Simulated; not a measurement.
# SrSbZr2F11, r2SCAN: a self-consistent calculation at fixed positions

Program: an electronic-structure code (development build), plane waves with its own PAW datasets. The cell is a known structure type with other elements put in, at an estimated volume, with no exact symmetry. It was generated, and needn't be a real material.

## Input

Lengths are in Å, energies in eV and positions fractional. Keys for the starting density, mixing and convergence are left out.

```yaml
crystal:
  lattice:
    - [4.70826332, 3.58800294, -0.01224217]
    - [4.73995652, -3.63071772, -0.0448239]
    - [3.59529632, -0.04957345, -7.18245602]
  atoms:
    - { symbol: Sr, position: [0.994879, 0.004396, 0.988854] }
    - { symbol: Sb, position: [0.001291, 0.998019, 0.507464] }
    - { symbol: Zr, position: [0.494981, 0.495816, 0.764065] }
    - { symbol: Zr, position: [0.498849, 0.49632, 0.238868] }
    - { symbol: F, position: [0.506588, 0.485833, 0.499225] }
    - { symbol: F, position: [0.321669, 0.68419, 0.003312] }
    - { symbol: F, position: [0.661947, 0.341786, 0.993258] }
    - { symbol: F, position: [0.267817, 0.254863, 0.355602] }
    - { symbol: F, position: [0.756453, 0.739085, 0.64717] }
    - { symbol: F, position: [0.254642, 0.258091, 0.893865] }
    - { symbol: F, position: [0.735962, 0.735624, 0.11193] }
    - { symbol: F, position: [0.226324, 0.816125, 0.696707] }
    - { symbol: F, position: [0.206781, 0.768849, 0.291037] }
    - { symbol: F, position: [0.76959, 0.186584, 0.31035] }
    - { symbol: F, position: [0.80501, 0.20835, 0.69459] }
kpoints:
  mp_grid: { grid: [4, 4, 3], shift: [0.5, 0.5, 0.5] }
magnetization:
  spin_polarized: false
scf:
  occupations: { method: gaussian, width: 0.1463 }
  lower_state_search: "off"
hamiltonian:
  pseudopotentials: { kind: paw }
  xc: r2scan
basis:
  ecutwfc: 500
```

## Result

- Free energy: -27369.3154 eV per cell, -1824.6210 eV per atom (its zero depends on the PAW datasets)
- Energy extrapolated to zero smearing: -27369.2448 eV per cell
- Valence electrons: 126
- k-points at the start of the run: 24
- Spin: not polarised

Electrons near each atom are the smooth valence density's integral over a sphere (radii in Å: Sr 1.40, Sb 1.40, Zr 1.40, F 0.96). The spheres may overlap, only waves up to 11 Å⁻¹ are summed, and the values aren't ionic charges.

| Atom | Electrons |
|---|---|
| Sr 1 | 8.14 |
| Sb 2 | 12.95 |
| Zr 3 | 10.10 |
| Zr 4 | 10.25 |
| F 5 | 6.78 |
| F 6 | 6.77 |
| F 7 | 6.78 |
| F 8 | 6.79 |
| F 9 | 6.76 |
| F 10 | 6.80 |
| F 11 | 6.80 |
| F 12 | 6.76 |
| F 13 | 6.76 |
| F 14 | 6.75 |
| F 15 | 6.76 |

Long-wave Fourier components of the smooth valence density, as its integral over the cell times exp(-iG·r), in electrons:

| h k l | d, Å | Re | Im |
|---|---|---|---|
| 0 0 1 | 7.160 | -3.01 | 1.07 |
| 0 1 0 | 5.492 | -5.27 | -0.42 |
| 1 0 0 | 5.471 | -6.96 | -0.42 |
| 0 1 1 | 5.178 | -9.36 | 3.32 |
| 1 0 1 | 5.113 | -9.94 | 1.36 |
| 1 1 1 | 4.671 | -2.86 | -0.65 |
| 1 1 0 | 4.212 | 51.1 | 1.25 |
| 1 0 -1 | 3.847 | -5.44 | -3.42 |
| 0 1 -1 | 3.834 | -7.31 | -0.32 |
| 1 1 2 | 3.668 | -3.43 | -1.22 |
| 1 -1 0 | 3.609 | 32.1 | -1.70 |
| 0 0 2 | 3.580 | 0.25 | 0.00 |
| 0 1 2 | 3.526 | 36.2 | -2.05 |
| 1 0 2 | 3.490 | 33.8 | -1.00 |

This state isn't known to be the ground state.
